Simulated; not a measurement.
# Tb2Ni2Mg3, PBE: a self-consistent calculation at fixed positions

Program: an electronic-structure code (development build), plane waves with its own PAW datasets. The cell is strained, with displaced atoms. It was generated, and needn't be a real material.

## Input

Lengths are in Å, energies in eV and positions fractional. Keys for the starting density, mixing and convergence are left out.

```yaml
crystal:
  lattice:
    - [4.089041, -0.002185, 0.010533]
    - [2.050343, -10.692778, -0.099383]
    - [-0.009684, -0.036112, -3.708542]
  atoms:
    - { symbol: Tb, position: [0.184941, 0.649306, 0.005737], spin: 6.0 }
    - { symbol: Tb, position: [0.827084, 0.350551, 0.999414], spin: -6.0 }
    - { symbol: Ni, position: [0.300849, 0.421389, 0.506074], spin: 2.0 }
    - { symbol: Ni, position: [0.722276, 0.57365, 0.50533], spin: -2.0 }
    - { symbol: Mg, position: [0.423434, 0.160481, 0.496596] }
    - { symbol: Mg, position: [0.575891, 0.843918, 0.495989] }
    - { symbol: Mg, position: [0.996442, 0.000236, 0.990208] }
kpoints:
  mp_grid: { grid: [5, 2, 5], shift: [0.5, 0.0, 0.5] }
magnetization:
  spin_polarized: true
scf:
  occupations: { method: fermi_dirac }
hamiltonian:
  pseudopotentials: { kind: paw }
  xc: pbe
basis:
  ecutwfc: 420
```

## Result

- Free energy: -37340.1386 eV per cell, -5334.3055 eV per atom (its zero depends on the PAW datasets)
- Energy extrapolated to zero smearing: -37339.8935 eV per cell
- Valence electrons: 104
- k-points at the start of the run: 26
- Spin: collinear
- Total spin moment of the cell: about 0.0 μB

Electrons near each atom are the smooth valence density's integral over a sphere (radii in Å: Tb 1.40, Ni 1.38, Mg 1.40). The spheres may overlap, only waves up to 11 Å⁻¹ are summed, and the values aren't ionic charges. The spin moments are the program's own, from other spheres that don't overlap.

| Atom | Electrons | Spin moment, μB |
|---|---|---|
| Tb 1 | 16.72 | 5.85 |
| Tb 2 | 16.73 | -5.85 |
| Ni 3 | 17.57 | -0.04 |
| Ni 4 | 17.55 | 0.03 |
| Mg 5 | 8.86 | 0.01 |
| Mg 6 | 8.83 | -0.01 |
| Mg 7 | 8.81 | 0.00 |

Long-wave Fourier components of the smooth valence density, as its integral over the cell times exp(-iG·r), in electrons:

| h k l | d, Å | Re | Im |
|---|---|---|---|
| 0 1 0 | 10.690 | -32.4 | -0.66 |
| 0 2 0 | 5.345 | 11.0 | 0.75 |
| 1 1 0 | 4.017 | 0.20 | 0.24 |
| 1 0 0 | 4.015 | -1.68 | 0.24 |
| 0 0 1 | 3.708 | -11.0 | 0.76 |
| 0 3 0 | 3.563 | 13.3 | 0.44 |
| 1 2 0 | 3.549 | 0.23 | 0.32 |
| 1 -1 0 | 3.545 | 0.16 | -0.59 |
| 0 1 1 | 3.525 | 10.5 | 0.09 |
| 0 1 -1 | 3.482 | 9.57 | 0.91 |
| 0 2 1 | 3.075 | -10.4 | 0.58 |
| 0 2 -1 | 3.019 | -9.29 | -1.91 |
| 1 3 0 | 2.957 | 9.15 | -0.25 |
| 1 -2 0 | 2.954 | 9.52 | 2.48 |

This state isn't known to be the ground state. An open f shell has many self-consistent states, and a run often ends in a higher one.
